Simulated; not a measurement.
# K2S4Sb2, PBEsol: a self-consistent calculation at fixed positions

Program: an electronic-structure code (development build), plane waves with its own PAW datasets. The cell is a known structure type with other elements put in, then strained and with its atoms displaced. It was generated, and needn't be a real material.

## Input

Lengths are in Å, energies in eV and positions fractional. Keys for the starting density, mixing and convergence are left out.

```yaml
crystal:
  lattice:
    - [6.083218, 0.012816, -0.047509]
    - [0.005378, 5.977474, 0.013855]
    - [-2.891413, -2.78976, 5.858699]
  atoms:
    - { symbol: K, position: [0.333501, 0.623873, 0.731974] }
    - { symbol: K, position: [0.605627, 0.39518, 0.233708] }
    - { symbol: S, position: [0.305989, 0.106404, 0.701017] }
    - { symbol: S, position: [0.693145, 0.881743, 0.278615] }
    - { symbol: Sb, position: [0.103052, 0.895181, 0.263694] }
    - { symbol: Sb, position: [0.894894, 0.105931, 0.740978] }
    - { symbol: S, position: [0.149486, 0.289605, 0.213881] }
    - { symbol: S, position: [0.854402, 0.672733, 0.736257] }
kpoints:
  mp_grid: { grid: [4, 4, 3], shift: [0.5, 0.0, 0.5] }
magnetization:
  spin_polarized: false
scf:
  occupations: { method: fermi_dirac, width: 0.0151 }
  lower_state_search: "off"
hamiltonian:
  pseudopotentials: { kind: paw }
  xc: pbesol
basis:
  ecutwfc: 420
```

## Result

- Free energy: -19393.0365 eV per cell, -2424.1296 eV per atom (its zero depends on the PAW datasets)
- Energy extrapolated to zero smearing: -19393.0365 eV per cell
- Valence electrons: 72
- k-points at the start of the run: 24
- Spin: not polarised

Electrons near each atom are the smooth valence density's integral over a sphere (radii in Å: K 1.40, S 1.32, Sb 1.40). The spheres may overlap, only waves up to 11 Å⁻¹ are summed, and the values aren't ionic charges.

| Atom | Electrons |
|---|---|
| K 1 | 7.90 |
| K 2 | 7.93 |
| S 3 | 5.29 |
| S 4 | 5.28 |
| Sb 5 | 12.93 |
| Sb 6 | 12.87 |
| S 7 | 5.26 |
| S 8 | 5.22 |

Long-wave Fourier components of the smooth valence density, as the integral over the cell of the density times exp(-iG·r), in electrons:

| h k l | d, Å | Re | Im |
|---|---|---|---|
| 0 0 1 | 5.842 | -3.56 | -0.03 |
| 1 0 0 | 5.436 | 12.6 | -1.70 |
| 0 1 0 | 5.401 | 12.2 | 0.51 |
| 1 0 -1 | 5.355 | 2.69 | -1.50 |
| 0 1 -1 | 5.240 | -5.85 | -1.85 |
| 1 1 -1 | 4.267 | -0.55 | -0.02 |
| 1 -1 0 | 4.257 | 12.6 | -0.66 |
| 1 1 0 | 3.513 | 18.8 | 0.65 |
| 1 -1 -1 | 3.463 | 18.2 | 4.18 |
| 1 -1 1 | 3.418 | -18.7 | -3.56 |
| 1 1 -2 | 3.382 | -17.5 | -1.56 |
| 0 1 1 | 3.320 | 0.45 | -1.87 |
| 1 0 1 | 3.308 | -3.06 | 2.28 |
| 1 0 -2 | 3.253 | -7.29 | -0.38 |

This state isn't known to be the ground state.
